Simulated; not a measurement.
# V6Bi2, r2SCAN: a self-consistent calculation at fixed positions

Program: an electronic-structure code (development build), plane waves with its own PAW datasets. The cell is a known structure type with other elements put in, then strained and with its atoms displaced. It was generated, and needn't be a real material.

## Input

Lengths are in Å, energies in eV and positions fractional. Keys for the starting density, mixing and convergence are left out.

```yaml
crystal:
  lattice:
    - [5.173072, -0.056588, -0.018469]
    - [-0.056588, 5.246718, -0.006635]
    - [-0.018469, -0.006635, 5.075842]
  atoms:
    - { symbol: V, position: [0.239586, 0.997167, 0.502352] }
    - { symbol: V, position: [0.474736, 0.746114, 0.966291] }
    - { symbol: V, position: [0.768565, 0.971868, 0.508368] }
    - { symbol: V, position: [0.519254, 0.250296, 0.982302] }
    - { symbol: V, position: [0.006972, 0.48252, 0.735491] }
    - { symbol: V, position: [0.020575, 0.493443, 0.276285] }
    - { symbol: Bi, position: [0.010399, 0.983629, 0.985758] }
    - { symbol: Bi, position: [0.462909, 0.481776, 0.519486] }
kpoints:
  mp_grid: { grid: [4, 4, 4], shift: [0.0, 0.5, 0.5] }
magnetization:
  spin_polarized: false
scf:
  occupations: { method: cold, width: 0.0114 }
  lower_state_search: "off"
hamiltonian:
  pseudopotentials: { kind: paw }
  xc: r2scan
basis:
  ecutwfc: 500
```

## Result

- Free energy: -42321.9243 eV per cell, -5290.2405 eV per atom (its zero depends on the PAW datasets)
- Energy extrapolated to zero smearing: -42321.9242 eV per cell
- Valence electrons: 108
- k-points at the start of the run: 32
- Spin: not polarised

Electrons near each atom are the smooth valence density's integral over a sphere (radii in Å: V 1.40, Bi 1.40). The spheres may overlap, only waves up to 11 Å⁻¹ are summed, and the values aren't ionic charges.

| Atom | Electrons |
|---|---|
| V 1 | 12.21 |
| V 2 | 12.14 |
| V 3 | 12.10 |
| V 4 | 12.08 |
| V 5 | 12.27 |
| V 6 | 12.20 |
| Bi 7 | 13.16 |
| Bi 8 | 13.23 |

Long-wave Fourier components of the smooth valence density, as its integral over the cell times exp(-iG·r), in electrons:

| h k l | d, Å | Re | Im |
|---|---|---|---|
| 0 1 0 | 5.246 | -0.39 | 0.34 |
| 1 0 0 | 5.172 | 2.43 | -5.88 |
| 0 0 1 | 5.076 | -3.09 | 6.87 |
| 1 -1 0 | 3.724 | 0.94 | 2.22 |
| 0 1 -1 | 3.653 | 2.49 | -0.03 |
| 1 1 0 | 3.644 | 2.60 | 3.91 |
| 0 1 1 | 3.643 | 1.79 | 0.47 |
| 1 0 -1 | 3.636 | -3.53 | 4.63 |
| 1 0 1 | 3.610 | -4.82 | -1.56 |
| 1 -1 -1 | 3.007 | -1.82 | -3.73 |
| 1 -1 1 | 2.998 | -3.80 | -1.06 |
| 1 1 -1 | 2.970 | 3.51 | -4.15 |
| 1 1 1 | 2.950 | 6.29 | -0.31 |
| 0 2 0 | 2.623 | 27.7 | 7.68 |

This state isn't known to be the ground state.
